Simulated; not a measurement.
# Be2K2F8Pb, PBEsol: a self-consistent calculation at fixed positions

Program: an electronic-structure code (development build), plane waves with its own PAW datasets. The cell is disordered. It was generated, and needn't be a real material.

## Input

Lengths are in Å, energies in eV and positions fractional. Keys for the starting density, mixing and convergence are left out.

```yaml
crystal:
  lattice:
    - [4.898143, 0.141851, 0.839]
    - [0.064774, 5.807024, -0.283386]
    - [0.148705, 0.262734, 6.957097]
  atoms:
    - { symbol: Be, position: [0.929548, 0.727757, 0.735374] }
    - { symbol: Be, position: [0.390973, 0.932531, 0.427745] }
    - { symbol: K, position: [0.805909, 0.221724, 0.621798] }
    - { symbol: K, position: [0.993869, 0.015086, 0.09364] }
    - { symbol: F, position: [0.965002, 0.46711, 0.925846] }
    - { symbol: F, position: [0.895429, 0.783159, 0.447296] }
    - { symbol: Pb, position: [0.635461, 0.547457, 0.258798] }
    - { symbol: F, position: [0.266336, 0.308618, 0.812948] }
    - { symbol: F, position: [0.353621, 0.668408, 0.666651] }
    - { symbol: F, position: [0.552528, 0.59684, 0.846073] }
    - { symbol: F, position: [0.43331, 0.306614, 0.04975] }
    - { symbol: F, position: [0.152433, 0.575948, 0.48142] }
    - { symbol: F, position: [0.215943, 0.347191, 0.303371] }
kpoints:
  mp_grid: { grid: [4, 3, 3], shift: [0.0, 0.0, 0.5] }
magnetization:
  spin_polarized: false
scf:
  occupations: { method: fermi_dirac, width: 0.0481 }
  lower_state_search: "off"
hamiltonian:
  pseudopotentials: { kind: paw }
  xc: pbesol
basis:
  ecutwfc: 420
```

## Result

- Free energy: -21357.8538 eV per cell, -1642.9118 eV per atom (its zero depends on the PAW datasets)
- Energy extrapolated to zero smearing: -21357.8365 eV per cell
- Valence electrons: 92
- k-points at the start of the run: 19
- Spin: not polarised

Electrons near each atom are the smooth valence density's integral over a sphere (radii in Å: Be 1.31, K 1.40, F 0.96, Pb 1.40). The spheres may overlap, only waves up to 11 Å⁻¹ are summed, and the values aren't ionic charges.

| Atom | Electrons |
|---|---|
| Be 1 | 1.33 |
| Be 2 | 1.15 |
| K 3 | 7.85 |
| K 4 | 7.83 |
| F 5 | 6.61 |
| F 6 | 6.68 |
| Pb 7 | 11.86 |
| F 8 | 6.58 |
| F 9 | 6.58 |
| F 10 | 6.57 |
| F 11 | 6.59 |
| F 12 | 6.68 |
| F 13 | 6.61 |

Long-wave Fourier components of the smooth valence density, as its integral over the cell times exp(-iG·r), in electrons:

| h k l | d, Å | Re | Im |
|---|---|---|---|
| 0 0 1 | 6.835 | -0.93 | -1.01 |
| 0 1 0 | 5.811 | -29.4 | -3.18 |
| 1 0 0 | 4.877 | 2.07 | -3.84 |
| 0 1 -1 | 4.465 | -0.56 | -11.9 |
| 0 1 1 | 4.390 | 0.45 | -14.6 |
| 1 0 1 | 4.386 | -1.01 | -2.65 |
| 1 1 0 | 3.800 | 3.98 | 4.37 |
| 1 -1 0 | 3.675 | 18.5 | 5.92 |
| 1 0 -1 | 3.654 | -10.2 | 1.84 |
| 1 1 1 | 3.534 | -0.78 | -4.29 |
| 1 -1 1 | 3.468 | 1.99 | -20.8 |
| 0 0 2 | 3.417 | -1.36 | 4.85 |
| 1 1 -1 | 3.142 | -4.25 | -11.6 |
| 1 0 2 | 3.090 | 18.3 | 2.66 |

This state isn't known to be the ground state.
